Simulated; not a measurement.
# Tl2Cl2Mn2, r2SCAN: a self-consistent calculation at fixed positions

Program: an electronic-structure code (development build), plane waves with its own PAW datasets. The cell is a known structure type with other elements put in, at an estimated volume. It was generated, and needn't be a real material.

## Input

Lengths are in Å, energies in eV and positions fractional. Keys for the starting density, mixing and convergence are left out.

```yaml
crystal:
  lattice:
    - [4.22384374, 0.0, 0.0]
    - [0.0, 3.74969289, 0.0]
    - [0.0, 0.0, 8.9753891]
  atoms:
    - { symbol: Tl, position: [0.75, 0.75, 0.9446] }
    - { symbol: Tl, position: [0.25, 0.25, 0.0554] }
    - { symbol: Cl, position: [0.25, 0.25, 0.66804] }
    - { symbol: Cl, position: [0.75, 0.75, 0.33196] }
    - { symbol: Mn, position: [0.25, 0.75, 0.88068] }
    - { symbol: Mn, position: [0.75, 0.25, 0.11932] }
kpoints:
  mp_grid: { grid: [4, 5, 2], shift: [0.5, 0.0, 0.5] }
magnetization:
  spin_polarized: false
scf:
  occupations: { method: fermi_dirac }
  lower_state_search: "off"
hamiltonian:
  pseudopotentials: { kind: paw }
  xc: r2scan
basis:
  ecutwfc: 500
```

## Result

- Free energy: -32882.8653 eV per cell, -5480.4775 eV per atom (its zero depends on the PAW datasets)
- Energy extrapolated to zero smearing: -32882.7452 eV per cell
- Valence electrons: 70
- k-points at the start of the run: 6
- Spin: not polarised

Electrons near each atom are the smooth valence density's integral over a sphere (radii in Å: Tl 1.40, Cl 1.28, Mn 1.40). The spheres may overlap, only waves up to 11 Å⁻¹ are summed, and the values aren't ionic charges.

| Atom | Electrons |
|---|---|
| Tl 1 | 12.09 |
| Tl 2 | 12.09 |
| Cl 3 | 6.09 |
| Cl 4 | 6.09 |
| Mn 5 | 15.26 |
| Mn 6 | 15.26 |

Long-wave Fourier components of the smooth valence density, as its integral over the cell times exp(-iG·r), in electrons:

| h k l | d, Å | Re | Im |
|---|---|---|---|
| 0 0 1 | 8.975 | 36.8 | 0.00 |
| 0 0 2 | 4.488 | 11.3 | 0.00 |
| 1 0 1 | 3.822 | 18.1 | 0.00 |
| 1 0 -1 | 3.822 | -18.1 | 0.00 |
| 0 1 1 | 3.460 | -13.4 | 0.00 |
| 0 1 -1 | 3.460 | 13.4 | 0.00 |
| 1 0 2 | 3.076 | 6.04 | 0.00 |
| 1 0 -2 | 3.076 | -6.04 | 0.00 |
| 0 0 3 | 2.992 | 1.10 | 0.00 |
| 0 1 2 | 2.877 | -34.4 | 0.00 |
| 0 1 -2 | 2.877 | 34.4 | 0.00 |
| 1 1 0 | 2.804 | 1.10 | 0.00 |
| 1 -1 0 | 2.804 | -1.10 | 0.00 |
| 1 1 1 | 2.677 | 5.75 | 0.00 |

This state isn't known to be the ground state.
